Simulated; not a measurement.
# Ba2Ga4, PBE: a self-consistent calculation at fixed positions

Program: an electronic-structure code (development build), plane waves with its own PAW datasets. The cell is a known structure type with other elements put in, then strained and with its atoms displaced. It was generated, and needn't be a real material.

## Input

Lengths are in Å, energies in eV and positions fractional. Keys for the starting density, mixing and convergence are left out.

```yaml
crystal:
  lattice:
    - [4.695144, 0.001593, -0.002747]
    - [0.001341, 3.950564, -0.006612]
    - [-1.718293, -0.014604, 8.362796]
  atoms:
    - { symbol: Ba, position: [0.426273, 0.267001, 0.286799] }
    - { symbol: Ba, position: [0.584007, 0.743074, 0.71466] }
    - { symbol: Ga, position: [0.823516, 0.266426, 0.02542] }
    - { symbol: Ga, position: [0.18621, 0.742201, 0.994992] }
    - { symbol: Ga, position: [0.041949, 0.278124, 0.603228] }
    - { symbol: Ga, position: [0.970175, 0.74682, 0.395208] }
kpoints:
  mp_grid: { grid: [4, 5, 2], shift: [0.0, 0.0, 0.0] }
magnetization:
  spin_polarized: false
scf:
  occupations: { method: fermi_dirac }
  lower_state_search: "off"
hamiltonian:
  pseudopotentials: { kind: paw }
  xc: pbe
basis:
  ecutwfc: 420
```

## Result

- Free energy: -27031.0643 eV per cell, -4505.1774 eV per atom (its zero depends on the PAW datasets)
- Energy extrapolated to zero smearing: -27030.9694 eV per cell
- Valence electrons: 72
- k-points at the start of the run: 22
- Spin: not polarised

Electrons near each atom are the smooth valence density's integral over a sphere (radii in Å: Ba 1.40, Ga 1.40). The spheres may overlap, only waves up to 11 Å⁻¹ are summed, and the values aren't ionic charges.

| Atom | Electrons |
|---|---|
| Ba 1 | 7.51 |
| Ba 2 | 7.46 |
| Ga 3 | 11.87 |
| Ga 4 | 11.88 |
| Ga 5 | 12.02 |
| Ga 6 | 12.02 |

Long-wave Fourier components of the smooth valence density, as the integral over the cell of the density times exp(-iG·r), in electrons:

| h k l | d, Å | Re | Im |
|---|---|---|---|
| 0 0 1 | 8.362 | 1.05 | -1.66 |
| 1 0 0 | 4.598 | 19.8 | -0.76 |
| 1 0 -1 | 4.424 | -4.92 | 0.86 |
| 0 0 2 | 4.181 | 16.2 | -2.52 |
| 0 1 0 | 3.950 | -4.38 | 0.21 |
| 1 0 1 | 3.724 | -5.32 | -0.43 |
| 0 1 -1 | 3.577 | -1.07 | 0.65 |
| 0 1 1 | 3.567 | 1.53 | -0.37 |
| 1 0 -2 | 3.461 | 18.7 | -0.10 |
| 1 -1 0 | 2.997 | -10.9 | 0.15 |
| 1 1 0 | 2.997 | 7.17 | -0.06 |
| 1 1 -1 | 2.949 | 5.32 | 1.14 |
| 1 -1 -1 | 2.944 | -3.60 | -0.72 |
| 0 1 -2 | 2.876 | 16.1 | -1.21 |

This state isn't known to be the ground state.
